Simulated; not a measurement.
# Si2Pt2La, PBE: a self-consistent calculation at fixed positions

Program: an electronic-structure code (development build), plane waves with its own PAW datasets. The cell matches entry 1538217 of the Crystallography Open Database, at 1.021 times its volume per atom.

## Input

Lengths are in Å, energies in eV and positions fractional. Keys for the starting density, mixing and convergence are left out.

```yaml
crystal:
  lattice:
    - [-2.15842696, 2.15842696, 4.9482055]
    - [2.15842696, -2.15842696, 4.9482055]
    - [2.15842696, 2.15842696, -4.9482055]
  atoms:
    - { symbol: Si, position: [0.375, 0.375, 0.0] }
    - { symbol: Si, position: [0.625, 0.625, 0.0] }
    - { symbol: Pt, position: [0.75, 0.25, 0.5] }
    - { symbol: Pt, position: [0.25, 0.75, 0.5] }
    - { symbol: La, position: [0.0, 0.0, 0.0] }
kpoints:
  mp_grid: { grid: [5, 5, 6], shift: [0.5, 0.5, 0.0] }
magnetization:
  spin_polarized: false
scf:
  occupations: { method: gaussian, width: 0.0182 }
  lower_state_search: "off"
hamiltonian:
  pseudopotentials: { kind: paw }
  xc: pbe
basis:
  ecutwfc: 420
```

## Result

- Free energy: -32572.8292 eV per cell, -6514.5658 eV per atom (its zero depends on the PAW datasets)
- Energy extrapolated to zero smearing: -32572.8287 eV per cell
- Valence electrons: 55
- k-points at the start of the run: 48
- Spin: not polarised

Electrons near each atom are the smooth valence density's integral over a sphere (radii in Å: Si 1.40, Pt 1.40, La 1.40). The spheres may overlap, only waves up to 11 Å⁻¹ are summed, and the values aren't ionic charges.

| Atom | Electrons |
|---|---|
| Si 1 | 3.67 |
| Si 2 | 3.67 |
| Pt 3 | 17.17 |
| Pt 4 | 17.17 |
| La 5 | 8.22 |

Long-wave Fourier components of the smooth valence density, as its integral over the cell times exp(-iG·r), in electrons:

| h k l | d, Å | Re | Im |
|---|---|---|---|
| 1 1 -1 | 4.948 | -22.3 | 0.00 |
| 0 1 0 | 3.957 | 3.17 | 0.00 |
| 0 1 -1 | 3.957 | 3.17 | 0.00 |
| 1 0 0 | 3.957 | 3.17 | 0.00 |
| 1 0 -1 | 3.957 | 3.17 | 0.00 |
| 0 0 1 | 3.053 | -15.8 | 0.00 |
| 1 -1 0 | 3.053 | -15.8 | 0.00 |
| 1 2 -2 | 2.621 | 3.95 | 0.00 |
| 1 2 -1 | 2.621 | 3.95 | 0.00 |
| 2 1 -2 | 2.621 | 3.95 | 0.00 |
| 2 1 -1 | 2.621 | 3.95 | 0.00 |
| 0 2 -1 | 2.598 | 21.6 | 0.00 |
| 1 1 0 | 2.598 | 21.6 | 0.00 |
| 1 1 -2 | 2.598 | 21.6 | 0.00 |

This state isn't known to be the ground state.
